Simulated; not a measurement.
# Ni10Y2, r2SCAN: a self-consistent calculation at fixed positions

Program: an electronic-structure code (development build), plane waves with its own PAW datasets. The cell is a slab in vacuum. It was generated, and needn't be a real material.

## Input

Lengths are in Å, energies in eV and positions fractional. Keys for the starting density, mixing and convergence are left out.

```yaml
crystal:
  lattice:
    - [3.922739, 0.0, 0.0]
    - [0.10824, -4.81301, 0.0]
    - [0.0, 0.0, 24.3645804]
  atoms:
    - { symbol: Ni, position: [0.479055, 0.664751, 0.38190875] }
    - { symbol: Ni, position: [0.531324, 0.107556, 0.55765945] }
    - { symbol: Ni, position: [0.545524, 0.207697, 0.38079373] }
    - { symbol: Ni, position: [0.529909, 0.631334, 0.56439908] }
    - { symbol: Ni, position: [0.443244, 0.907207, 0.4716403] }
    - { symbol: Ni, position: [0.555635, 0.373946, 0.65113292] }
    - { symbol: Ni, position: [0.998173, 0.409026, 0.34886708] }
    - { symbol: Ni, position: [0.014302, 0.893285, 0.52485745] }
    - { symbol: Ni, position: [0.009824, 0.90623, 0.40651914] }
    - { symbol: Ni, position: [0.058839, 0.347408, 0.58636694] }
    - { symbol: "Y", position: [0.033877, 0.379509, 0.46988874] }
    - { symbol: "Y", position: [0.032562, 0.842006, 0.64536589] }
kpoints:
  mp_grid: { grid: [5, 4, 1], shift: [0.0, 0.5, 0.0] }
magnetization:
  spin_polarized: false
scf:
  occupations: { method: fermi_dirac }
  lower_state_search: "off"
hamiltonian:
  pseudopotentials: { kind: paw }
  xc: r2scan
efield:
  axis: 3
  dipole_correction: true
basis:
  ecutwfc: 500
```

## Result

- Free energy: -66169.2094 eV per cell, -5514.1008 eV per atom (its zero depends on the PAW datasets)
- Energy extrapolated to zero smearing: -66168.9099 eV per cell
- Valence electrons: 202
- k-points at the start of the run: 10
- Spin: not polarised

Electrons near each atom are the smooth valence density's integral over a sphere (radii in Å: Ni 1.38, Y 1.40). The spheres may overlap, only waves up to 11 Å⁻¹ are summed, and the values aren't ionic charges.

| Atom | Electrons |
|---|---|
| Ni 1 | 17.82 |
| Ni 2 | 18.03 |
| Ni 3 | 17.84 |
| Ni 4 | 17.85 |
| Ni 5 | 18.01 |
| Ni 6 | 17.47 |
| Ni 7 | 17.51 |
| Ni 8 | 18.09 |
| Ni 9 | 17.77 |
| Ni 10 | 17.91 |
| Y 11 | 8.92 |
| Y 12 | 8.78 |

Long-wave Fourier components of the smooth valence density, as its integral over the cell times exp(-iG·r), in electrons:

| h k l | d, Å | Re | Im |
|---|---|---|---|
| 0 0 1 | 24.365 | -163 | -5.44 |
| 0 0 2 | 12.182 | 72.3 | 5.90 |
| 0 0 3 | 8.121 | 15.0 | 2.26 |
| 0 0 4 | 6.091 | -54.5 | -18.4 |
| 0 0 5 | 4.873 | 42.0 | 35.7 |
| 0 1 0 | 4.813 | 1.50 | -4.34 |
| 0 1 1 | 4.722 | -4.50 | -5.67 |
| 0 1 -1 | 4.722 | -15.7 | 1.70 |
| 0 1 2 | 4.476 | 17.5 | 24.2 |
| 0 1 -2 | 4.476 | 38.7 | 6.86 |
| 0 1 3 | 4.141 | -25.6 | -38.2 |
| 0 1 -3 | 4.141 | -52.6 | -11.1 |
| 0 0 6 | 4.061 | -7.42 | -43.7 |
| 1 0 0 | 3.922 | -15.0 | -2.43 |

This state isn't known to be the ground state.
